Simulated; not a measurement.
# Ir3Zr, PBE: a self-consistent calculation at fixed positions

Program: an electronic-structure code (development build), plane waves with its own PAW datasets. The cell is a known structure type with other elements put in, then strained and with its atoms displaced. It was generated, and needn't be a real material.

## Input

Lengths are in Å, energies in eV and positions fractional. Keys for the starting density, mixing and convergence are left out.

```yaml
crystal:
  lattice:
    - [3.703957, 0.021756, -0.022626]
    - [0.021756, 3.727805, -0.03584]
    - [-0.022626, -0.03584, 3.791767]
  atoms:
    - { symbol: Ir, position: [0.999039, 0.506073, 0.465856] }
    - { symbol: Ir, position: [0.496018, 0.042183, 0.530842] }
    - { symbol: Ir, position: [0.519116, 0.525442, 0.008312] }
    - { symbol: Zr, position: [0.988833, 0.018067, 0.040385] }
kpoints:
  mp_grid: { grid: [5, 5, 5], shift: [0.0, 0.0, 0.5] }
magnetization:
  spin_polarized: false
scf:
  occupations: { method: fermi_dirac }
  lower_state_search: "off"
hamiltonian:
  pseudopotentials: { kind: paw }
  xc: pbe
basis:
  ecutwfc: 420
```

## Result

- Free energy: -39989.5790 eV per cell, -9997.3948 eV per atom (its zero depends on the PAW datasets)
- Energy extrapolated to zero smearing: -39989.5434 eV per cell
- Valence electrons: 63
- k-points at the start of the run: 63
- Spin: not polarised

Electrons near each atom are the smooth valence density's integral over a sphere (radii in Å: Ir 1.40, Zr 1.40). The spheres may overlap, only waves up to 11 Å⁻¹ are summed, and the values aren't ionic charges.

| Atom | Electrons |
|---|---|
| Ir 1 | 16.79 |
| Ir 2 | 16.69 |
| Ir 3 | 16.73 |
| Zr 4 | 11.17 |

Long-wave Fourier components of the smooth valence density, as its integral over the cell times exp(-iG·r), in electrons:

| h k l | d, Å | Re | Im |
|---|---|---|---|
| 0 0 1 | 3.791 | -4.17 | -2.82 |
| 0 1 0 | 3.727 | -4.68 | -1.62 |
| 1 0 0 | 3.704 | -4.30 | 1.74 |
| 0 1 -1 | 2.683 | -3.90 | 0.10 |
| 1 0 -1 | 2.665 | -3.88 | 6.02 |
| 1 1 0 | 2.642 | -3.68 | -0.28 |
| 1 0 1 | 2.634 | -3.45 | -2.81 |
| 0 1 1 | 2.633 | -2.95 | 5.36 |
| 1 -1 0 | 2.612 | -3.28 | -1.57 |
| 1 1 -1 | 2.190 | 23.2 | -2.65 |
| 1 -1 1 | 2.156 | 22.8 | 1.94 |
| 1 -1 -1 | 2.146 | 21.7 | 4.00 |
| 1 1 1 | 2.146 | 21.6 | -4.67 |
| 0 0 2 | 1.895 | 16.9 | -1.67 |

This state isn't known to be the ground state.
